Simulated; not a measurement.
# SnZrTe, r2SCANh: a self-consistent calculation at fixed positions

Program: an electronic-structure code (development build), plane waves with its own PAW datasets. The cell is a known structure type with other elements put in, then strained and with its atoms displaced. It was generated, and needn't be a real material.

## Input

Lengths are in Å, energies in eV and positions fractional. Keys for the starting density, mixing and convergence are left out.

```yaml
crystal:
  lattice:
    - [0.10179, 3.295912, 3.591491]
    - [3.536317, 0.041179, 3.652102]
    - [3.515905, 3.336109, 0.061592]
  atoms:
    - { symbol: Sn, position: [0.437601, 0.562512, 0.486803] }
    - { symbol: Zr, position: [0.019019, 0.076138, 0.922793] }
    - { symbol: Te, position: [0.325001, 0.182054, 0.243224] }
kpoints:
  mp_grid: { grid: [3, 3, 3], shift: [0, 0, 0] }
magnetization:
  spin_polarized: false
scf:
  occupations: { method: fermi_dirac }
hamiltonian:
  pseudopotentials: { kind: paw }
  xc: r2scanh
basis:
  ecutwfc: 500
```

## Result

The hybrid ran on the mesh above. Its free energy and density were then corrected to a 5×5×5 mesh, by adding the change that an r2SCAN run showed between the two meshes.

- Free energy: -17226.9939 eV per cell, -5742.3313 eV per atom (its zero depends on the PAW datasets)
- Valence electrons: 42
- k-points at the start of the run: 14
- Spin: not polarised

Electrons near each atom are the smooth valence density's integral over a sphere (radii in Å: Sn 1.40, Zr 1.40, Te 1.40). The spheres may overlap, only waves up to 11 Å⁻¹ are summed, and the values aren't ionic charges.

| Atom | Electrons |
|---|---|
| Sn 1 | 12.39 |
| Zr 2 | 9.94 |
| Te 3 | 14.40 |

Long-wave Fourier components of the smooth valence density, as its integral over the cell times exp(-iG·r), in electrons:

| h k l | d, Å | Re | Im |
|---|---|---|---|
| 1 1 1 | 4.058 | -2.34 | 9.89 |
| 0 1 0 | 3.990 | 2.27 | -10.2 |
| 0 0 1 | 3.969 | -2.76 | -8.68 |
| 1 0 0 | 3.904 | -6.81 | -14.8 |
| 1 1 0 | 3.589 | 4.39 | -3.53 |
| 0 1 1 | 3.473 | 6.14 | -7.55 |
| 1 0 1 | 3.295 | 4.61 | 10.6 |
| 1 2 1 | 2.540 | 17.9 | -1.43 |
| 1 0 -1 | 2.454 | 16.7 | -4.33 |
| 0 1 -1 | 2.428 | 15.5 | -3.76 |
| 2 1 1 | 2.427 | 16.9 | -1.52 |
| 1 1 2 | 2.420 | 18.1 | 2.97 |
| 1 -1 0 | 2.362 | 13.1 | 0.25 |
| 2 2 1 | 2.166 | -3.17 | -9.41 |

This state isn't known to be the ground state.
